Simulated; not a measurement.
# Bi4O8Ho2Br2, PBE +U: a self-consistent calculation at fixed positions

Program: an electronic-structure code (development build), plane waves with its own PAW datasets. The cell is strained, with displaced atoms. It was generated, and needn't be a real material.

## Input

Lengths are in Å, energies in eV and positions fractional. Keys for the starting density, mixing and convergence are left out.

```yaml
crystal:
  lattice:
    - [7.546009, 0.070837, -0.07044]
    - [0.035418, 3.842553, -0.055982]
    - [-0.083298, -0.132401, 9.355725]
  atoms:
    - { symbol: Bi, position: [0.246476, 0.503762, 0.731051] }
    - { symbol: Bi, position: [0.750681, 0.507786, 0.730935] }
    - { symbol: Bi, position: [0.259522, 0.497027, 0.282226] }
    - { symbol: Bi, position: [0.753265, 0.497809, 0.26844] }
    - { symbol: O, position: [0.248492, 0.992017, 0.845693] }
    - { symbol: O, position: [0.750142, 0.024127, 0.851948] }
    - { symbol: O, position: [0.005266, 0.494782, 0.844993] }
    - { symbol: O, position: [0.494112, 0.521867, 0.840578] }
    - { symbol: O, position: [0.249903, 0.994422, 0.156319] }
    - { symbol: O, position: [0.740703, 0.988466, 0.152433] }
    - { symbol: O, position: [0.994828, 0.490998, 0.15139] }
    - { symbol: O, position: [0.506823, 0.494634, 0.150999] }
    - { symbol: Ho, position: [0.995835, 0.0001, 0.993707], spin: 4.0 }
    - { symbol: Ho, position: [0.498245, 0.003586, 0.999907], spin: -4.0 }
    - { symbol: Br, position: [0.99549, 0.979072, 0.503292] }
    - { symbol: Br, position: [0.503698, 0.018981, 0.494809] }
kpoints:
  mp_grid: { grid: [3, 5, 2], shift: [0.5, 0.0, 0.5] }
magnetization:
  spin_polarized: true
scf:
  occupations: { method: methfessel_paxton, width: 0.1811 }
hamiltonian:
  pseudopotentials: { kind: paw }
  xc: pbe
  hubbard:
    sites: [{ species: Ho, l: f, u_eff: 5.77 }]
    projectors: all-electron-ortho-atomic
basis:
  ecutwfc: 420
```

## Result

- Free energy: -82339.7948 eV per cell, -5146.2372 eV per atom (its zero depends on the PAW datasets)
- Energy extrapolated to zero smearing: -82339.7948 eV per cell
- Valence electrons: 164
- k-points at the start of the run: 15
- Spin: collinear
- Total spin moment of the cell: about 0.0 μB

Electrons near each atom are the smooth valence density's integral over a sphere (radii in Å: Bi 1.40, O 0.95, Ho 1.40, Br 1.40). The spheres may overlap, only waves up to 11 Å⁻¹ are summed, and the values aren't ionic charges. The spin moments are the program's own, from other spheres that don't overlap.

| Atom | Electrons | Spin moment, μB |
|---|---|---|
| Bi 1 | 12.91 | 0.00 |
| Bi 2 | 12.78 | 0.00 |
| Bi 3 | 12.69 | 0.00 |
| Bi 4 | 12.88 | 0.00 |
| O 5 | 5.74 | 0.00 |
| O 6 | 5.73 | 0.00 |
| O 7 | 5.76 | 0.00 |
| O 8 | 5.74 | 0.00 |
| O 9 | 5.68 | 0.00 |
| O 10 | 5.73 | 0.00 |
| O 11 | 5.70 | 0.00 |
| O 12 | 5.73 | 0.00 |
| Ho 13 | 18.83 | 3.93 |
| Ho 14 | 18.84 | -3.94 |
| Br 15 | 6.09 | 0.00 |
| Br 16 | 6.09 | 0.00 |

Long-wave Fourier components of the smooth valence density, as its integral over the cell times exp(-iG·r), in electrons:

| h k l | d, Å | Re | Im |
|---|---|---|---|
| 0 0 1 | 9.352 | 45.7 | 0.96 |
| 1 0 0 | 7.544 | -0.44 | 0.65 |
| 1 0 -1 | 5.924 | -0.93 | -0.68 |
| 1 0 1 | 5.821 | 0.97 | 3.30 |
| 0 0 2 | 4.676 | -13.8 | 2.89 |
| 1 0 -2 | 4.006 | -1.85 | -0.41 |
| 1 0 2 | 3.943 | 2.57 | 1.49 |
| 0 1 0 | 3.841 | 0.52 | 0.18 |
| 2 0 0 | 3.772 | 0.65 | 1.62 |
| 0 1 -1 | 3.589 | 28.9 | -0.51 |
| 2 0 -1 | 3.520 | 26.2 | -0.27 |
| 0 1 1 | 3.518 | 26.8 | -0.30 |
| 2 0 1 | 3.477 | 28.4 | 1.09 |
| 1 1 0 | 3.448 | 0.38 | 0.56 |

This state isn't known to be the ground state. An open f shell has many self-consistent states, and a run often ends in a higher one.
